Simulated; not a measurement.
# F2Rb2P8, r2SCAN: a self-consistent calculation at fixed positions

Program: an electronic-structure code (development build), plane waves with its own PAW datasets. The cell is a known structure type with other elements put in, at an estimated volume. It was generated, and needn't be a real material.

## Input

Lengths are in Å, energies in eV and positions fractional. Keys for the starting density, mixing and convergence are left out.

```yaml
crystal:
  lattice:
    - [5.881616, 0.0, 0.0]
    - [0.0, 5.881616, 0.0]
    - [0.0, 0.0, 7.693496]
  atoms:
    - { symbol: F, position: [0.25, 0.25, 0.5] }
    - { symbol: F, position: [0.75, 0.75, 0.5] }
    - { symbol: Rb, position: [0.25, 0.25, 0.0] }
    - { symbol: Rb, position: [0.75, 0.75, 0.0] }
    - { symbol: P, position: [0.60843, 0.10843, 0.29229] }
    - { symbol: P, position: [0.39157, 0.60843, 0.29229] }
    - { symbol: P, position: [0.89157, 0.39157, 0.29229] }
    - { symbol: P, position: [0.10843, 0.89157, 0.29229] }
    - { symbol: P, position: [0.60843, 0.39157, 0.70771] }
    - { symbol: P, position: [0.39157, 0.89157, 0.70771] }
    - { symbol: P, position: [0.89157, 0.10843, 0.70771] }
    - { symbol: P, position: [0.10843, 0.60843, 0.70771] }
kpoints:
  mp_grid: { grid: [3, 3, 3], shift: [0.0, 0.0, 0.0] }
magnetization:
  spin_polarized: false
scf:
  occupations: { method: fermi_dirac }
  lower_state_search: "off"
hamiltonian:
  pseudopotentials: { kind: paw }
  xc: r2scan
basis:
  ecutwfc: 500
```

## Result

- Free energy: -14235.4355 eV per cell, -1186.2863 eV per atom (its zero depends on the PAW datasets)
- Energy extrapolated to zero smearing: -14235.2250 eV per cell
- Valence electrons: 72
- k-points at the start of the run: 6
- Spin: not polarised

Electrons near each atom are the smooth valence density's integral over a sphere (radii in Å: F 0.96, Rb 1.40, P 1.39). The spheres may overlap, only waves up to 11 Å⁻¹ are summed, and the values aren't ionic charges.

| Atom | Electrons |
|---|---|
| F 1 | 6.58 |
| F 2 | 6.58 |
| Rb 3 | 7.54 |
| Rb 4 | 7.54 |
| P 5 | 4.01 |
| P 6 | 4.01 |
| P 7 | 4.01 |
| P 8 | 4.01 |
| P 9 | 4.01 |
| P 10 | 4.01 |
| P 11 | 4.01 |
| P 12 | 4.01 |

Long-wave Fourier components of the smooth valence density, as its integral over the cell times exp(-iG·r), in electrons:

| h k l | d, Å | Re | Im |
|---|---|---|---|
| 0 0 1 | 7.694 | -7.04 | 0.00 |
| 1 1 0 | 4.159 | -14.7 | 0.00 |
| 1 -1 0 | 4.159 | 14.7 | 0.00 |
| 0 0 2 | 3.847 | 4.99 | 0.00 |
| 1 1 1 | 3.659 | -0.27 | 0.00 |
| 1 1 -1 | 3.659 | -0.27 | 0.00 |
| 1 -1 1 | 3.659 | 0.27 | 0.00 |
| 1 -1 -1 | 3.659 | 0.27 | 0.00 |
| 0 2 0 | 2.941 | -16.7 | 0.00 |
| 2 0 0 | 2.941 | -16.7 | 0.00 |
| 1 1 2 | 2.824 | -22.3 | 0.00 |
| 1 1 -2 | 2.824 | -22.3 | 0.00 |
| 1 -1 2 | 2.824 | 22.3 | 0.00 |
| 1 -1 -2 | 2.824 | 22.3 | 0.00 |

This state isn't known to be the ground state.
